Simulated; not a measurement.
# FeSn7O16, PBE +U: a self-consistent calculation at fixed positions

Program: an electronic-structure code (development build), plane waves with its own PAW datasets. The cell is a crystal's, with a point defect. It was generated, and needn't be a real material.

## Input

Lengths are in Å, energies in eV and positions fractional. Keys for the starting density, mixing and convergence are left out.

```yaml
crystal:
  lattice:
    - [4.75174909, 4.75174909, 0.0]
    - [-4.75174909, 4.75174909, 0.0]
    - [0.0, 0.0, 6.27230879]
  atoms:
    - { symbol: Fe, position: [0.0, 0.0, 0.0], spin: 4.0 }
    - { symbol: Sn, position: [0.0, 0.0, 0.5] }
    - { symbol: Sn, position: [0.5, 0.5, 0.0] }
    - { symbol: Sn, position: [0.5, 0.5, 0.5] }
    - { symbol: Sn, position: [0.5, 0.0, 0.25] }
    - { symbol: Sn, position: [0.5, 0.0, 0.75] }
    - { symbol: Sn, position: [0.0, 0.5, 0.25] }
    - { symbol: Sn, position: [0.0, 0.5, 0.75] }
    - { symbol: O, position: [0.304573565, 0.0, 0.0] }
    - { symbol: O, position: [0.304, 0.0, 0.5] }
    - { symbol: O, position: [0.804, 0.5, 0.0] }
    - { symbol: O, position: [0.804, 0.5, 0.5] }
    - { symbol: O, position: [0.695426435, 0.0, 0.0] }
    - { symbol: O, position: [0.696, 0.0, 0.5] }
    - { symbol: O, position: [0.196, 0.5, 0.0] }
    - { symbol: O, position: [0.196, 0.5, 0.5] }
    - { symbol: O, position: [0.5, 0.696, 0.25] }
    - { symbol: O, position: [0.5, 0.696, 0.75] }
    - { symbol: O, position: [0.0, 0.196368901, 0.250470538] }
    - { symbol: O, position: [0.0, 0.196368901, 0.749529462] }
    - { symbol: O, position: [0.5, 0.304, 0.25] }
    - { symbol: O, position: [0.5, 0.304, 0.75] }
    - { symbol: O, position: [0.0, 0.803631099, 0.250470538] }
    - { symbol: O, position: [0.0, 0.803631099, 0.749529462] }
kpoints:
  mp_grid: { grid: [3, 3, 3], shift: [0.0, 0.0, 0.0] }
magnetization:
  spin_polarized: true
scf:
  occupations: { method: fermi_dirac }
hamiltonian:
  pseudopotentials: { kind: paw }
  xc: pbe
  hubbard:
    projectors: all-electron-ortho-atomic
    sites: [{ species: Fe, l: d, u_eff: 4.43 }]
basis:
  ecutwfc: 420
```

## Result

- Free energy: -55722.8628 eV per cell, -2321.7859 eV per atom (its zero depends on the PAW datasets)
- Energy extrapolated to zero smearing: -55722.7671 eV per cell
- Valence electrons: 210
- k-points at the start of the run: 8
- Spin: collinear

Electrons near each atom are the smooth valence density's integral over a sphere (radii in Å: Fe 1.40, Sn 1.40, O 0.95). The spheres may overlap, only waves up to 11 Å⁻¹ are summed, and the values aren't ionic charges. The spin moments are the program's own, from other spheres that don't overlap.

| Atom | Electrons | Spin moment, μB |
|---|---|---|
| Fe 1 | 15.48 | 3.86 |
| Sn 2 | 12.79 | 0.00 |
| Sn 3 | 12.81 | 0.00 |
| Sn 4 | 12.81 | 0.00 |
| Sn 5 | 12.82 | 0.00 |
| Sn 6 | 12.82 | 0.00 |
| Sn 7 | 12.81 | 0.00 |
| Sn 8 | 12.81 | 0.00 |
| O 9 | 5.72 | 0.03 |
| O 10 | 5.79 | 0.01 |
| O 11 | 5.79 | 0.00 |
| O 12 | 5.79 | -0.01 |
| O 13 | 5.72 | 0.03 |
| O 14 | 5.79 | 0.01 |
| O 15 | 5.79 | 0.00 |
| O 16 | 5.79 | -0.01 |
| O 17 | 5.79 | 0.00 |
| O 18 | 5.79 | 0.00 |
| O 19 | 5.73 | 0.04 |
| O 20 | 5.73 | 0.04 |
| O 21 | 5.79 | 0.00 |
| O 22 | 5.79 | 0.00 |
| O 23 | 5.73 | 0.04 |
| O 24 | 5.73 | 0.04 |

Eigenvalues of the Hubbard occupation matrices (spin up; spin down):

- Fe 1 3d: 0.96 0.96 1.00 1.00 1.00; 0.04 0.10 0.11 0.28 0.30

Long-wave Fourier components of the smooth valence density, as its integral over the cell times exp(-iG·r), in electrons:

| h k l | d, Å | Re | Im |
|---|---|---|---|
| 0 1 0 | 6.720 | 2.41 | 0.00 |
| 1 0 0 | 6.720 | 2.43 | 0.00 |
| 0 0 1 | 6.272 | 2.45 | 0.00 |
| 1 1 0 | 4.752 | 2.62 | 0.00 |
| 1 -1 0 | 4.752 | 2.62 | 0.00 |
| 0 1 1 | 4.585 | 2.70 | 0.00 |
| 0 1 -1 | 4.585 | 2.70 | 0.00 |
| 1 0 1 | 4.585 | 2.65 | 0.00 |
| 1 0 -1 | 4.585 | 2.65 | 0.00 |
| 1 1 1 | 3.788 | 2.84 | 0.00 |
| 1 1 -1 | 3.788 | 2.84 | 0.00 |
| 1 -1 1 | 3.788 | 2.84 | 0.00 |
| 1 -1 -1 | 3.788 | 2.84 | 0.00 |
| 0 2 0 | 3.360 | 81.1 | 0.00 |

This state isn't known to be the ground state.
